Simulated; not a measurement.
# Sc8, a composed functional: a self-consistent calculation at fixed positions

Program: an electronic-structure code (development build), plane waves with its own PAW datasets. The cell is strained, with displaced atoms. It was generated, and needn't be a real material.

## Input

Lengths are in Å, energies in eV and positions fractional. Keys for the starting density, mixing and convergence are left out.

```yaml
crystal:
  lattice:
    - [5.096402, 2.900648, -0.038078]
    - [-3.441753, 5.877768, 0.035498]
    - [3.363966, -0.01211, 5.395066]
  atoms:
    - { symbol: Sc, position: [0.029894, 0.307772, 0.295814] }
    - { symbol: Sc, position: [0.081756, 0.795748, 0.219074] }
    - { symbol: Sc, position: [0.510435, 0.088586, 0.293916] }
    - { symbol: Sc, position: [0.571077, 0.558329, 0.195511] }
    - { symbol: Sc, position: [0.484022, 0.468967, 0.764687] }
    - { symbol: Sc, position: [0.526763, 0.980473, 0.718133] }
    - { symbol: Sc, position: [0.002148, 0.155887, 0.714137] }
    - { symbol: Sc, position: [0.97166, 0.703943, 0.745792] }
kpoints:
  mp_grid: { grid: [4, 3, 4], shift: [0.5, 0.0, 0.0] }
magnetization:
  spin_polarized: false
scf:
  occupations: { method: gaussian, width: 0.0159 }
  lower_state_search: "off"
hamiltonian:
  pseudopotentials: { kind: paw }
  xc: { exchange: pbe, correlation: pbe }
basis:
  ecutwfc: 420
```

## Result

- Free energy: -17085.1549 eV per cell, -2135.6444 eV per atom (its zero depends on the PAW datasets)
- Energy extrapolated to zero smearing: -17085.1538 eV per cell
- Valence electrons: 88
- k-points at the start of the run: 24
- Spin: not polarised

Electrons near each atom are the smooth valence density's integral over a sphere (radii in Å: Sc 1.40). The spheres may overlap, only waves up to 11 Å⁻¹ are summed, and the values aren't ionic charges.

| Atom | Electrons |
|---|---|
| Sc 1 | 9.39 |
| Sc 2 | 9.42 |
| Sc 3 | 9.45 |
| Sc 4 | 9.40 |
| Sc 5 | 9.44 |
| Sc 6 | 9.41 |
| Sc 7 | 9.49 |
| Sc 8 | 9.40 |

Long-wave Fourier components of the smooth valence density, as its integral over the cell times exp(-iG·r), in electrons:

| h k l | d, Å | Re | Im |
|---|---|---|---|
| 0 1 0 | 6.517 | 1.24 | -0.87 |
| 0 0 1 | 5.422 | -3.52 | 0.98 |
| 1 0 0 | 5.186 | -0.38 | 0.42 |
| 1 0 1 | 5.130 | -6.34 | 0.51 |
| 0 1 -1 | 4.932 | -5.24 | 4.02 |
| 1 -1 1 | 4.364 | 1.68 | 1.68 |
| 1 1 0 | 4.331 | 0.99 | 0.73 |
| 1 -1 0 | 3.831 | 1.67 | -3.96 |
| 1 1 1 | 3.764 | 1.91 | 1.08 |
| 0 1 1 | 3.676 | -7.30 | 8.91 |
| 0 2 0 | 3.259 | 1.90 | -8.09 |
| 0 2 -1 | 3.239 | -2.13 | -6.18 |
| 1 1 -1 | 3.100 | 10.1 | 1.13 |
| 1 0 -1 | 3.095 | 0.88 | 0.19 |

This state isn't known to be the ground state.
